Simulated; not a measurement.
# Pt6K3, PBE: a self-consistent calculation at fixed positions

Program: an electronic-structure code (development build), plane waves with its own PAW datasets. The cell is a known structure type with other elements put in, then strained and with its atoms displaced. It was generated, and needn't be a real material.

## Input

Lengths are in Å, energies in eV and positions fractional. Keys for the starting density, mixing and convergence are left out.

```yaml
crystal:
  lattice:
    - [7.689286, -0.033351, -0.007043]
    - [-3.873526, 6.668738, -0.002999]
    - [-0.003903, -0.004173, 4.275499]
  atoms:
    - { symbol: Pt, position: [0.743948, 0.016104, 0.506409] }
    - { symbol: Pt, position: [0.237292, 0.241351, 0.461167] }
    - { symbol: Pt, position: [0.043728, 0.778733, 0.485575] }
    - { symbol: K, position: [0.395524, 0.000264, 0.041016] }
    - { symbol: K, position: [0.57022, 0.574401, 0.951855] }
    - { symbol: K, position: [0.003465, 0.417042, 0.013217] }
    - { symbol: Pt, position: [0.005684, 0.999017, 0.960378] }
    - { symbol: Pt, position: [0.29953, 0.648245, 0.481811] }
    - { symbol: Pt, position: [0.672995, 0.340426, 0.527678] }
kpoints:
  mp_grid: { grid: [3, 3, 4], shift: [0.5, 0.0, 0.5] }
magnetization:
  spin_polarized: false
scf:
  occupations: { method: fermi_dirac }
  lower_state_search: "off"
hamiltonian:
  pseudopotentials: { kind: paw }
  xc: pbe
basis:
  ecutwfc: 420
```

## Result

- Free energy: -79747.4809 eV per cell, -8860.8312 eV per atom (its zero depends on the PAW datasets)
- Energy extrapolated to zero smearing: -79747.2983 eV per cell
- Valence electrons: 135
- k-points at the start of the run: 18
- Spin: not polarised

Electrons near each atom are the smooth valence density's integral over a sphere (radii in Å: Pt 1.40, K 1.40). The spheres may overlap, only waves up to 11 Å⁻¹ are summed, and the values aren't ionic charges.

| Atom | Electrons |
|---|---|
| Pt 1 | 16.62 |
| Pt 2 | 16.67 |
| Pt 3 | 16.73 |
| K 4 | 7.96 |
| K 5 | 7.91 |
| K 6 | 7.96 |
| Pt 7 | 16.72 |
| Pt 8 | 16.81 |
| Pt 9 | 16.74 |

Long-wave Fourier components of the smooth valence density, as its integral over the cell times exp(-iG·r), in electrons:

| h k l | d, Å | Re | Im |
|---|---|---|---|
| 1 -1 0 | 6.682 | 6.01 | -1.77 |
| 0 1 0 | 6.652 | 11.7 | -2.84 |
| 1 0 0 | 6.632 | 14.4 | -7.56 |
| 0 0 1 | 4.276 | -36.2 | -0.07 |
| 1 -2 0 | 3.856 | 16.4 | 12.4 |
| 2 -1 0 | 3.845 | 13.2 | -13.3 |
| 1 1 0 | 3.827 | 25.6 | 14.3 |
| 1 -1 -1 | 3.602 | 11.5 | -3.69 |
| 1 -1 1 | 3.600 | 13.4 | 2.67 |
| 0 1 -1 | 3.600 | 6.45 | 0.95 |
| 1 0 -1 | 3.598 | 14.2 | 2.02 |
| 0 1 1 | 3.593 | 6.62 | 1.57 |
| 1 0 1 | 3.589 | -3.12 | 2.59 |
| 2 -2 0 | 3.341 | 0.00 | -1.71 |

This state isn't known to be the ground state.
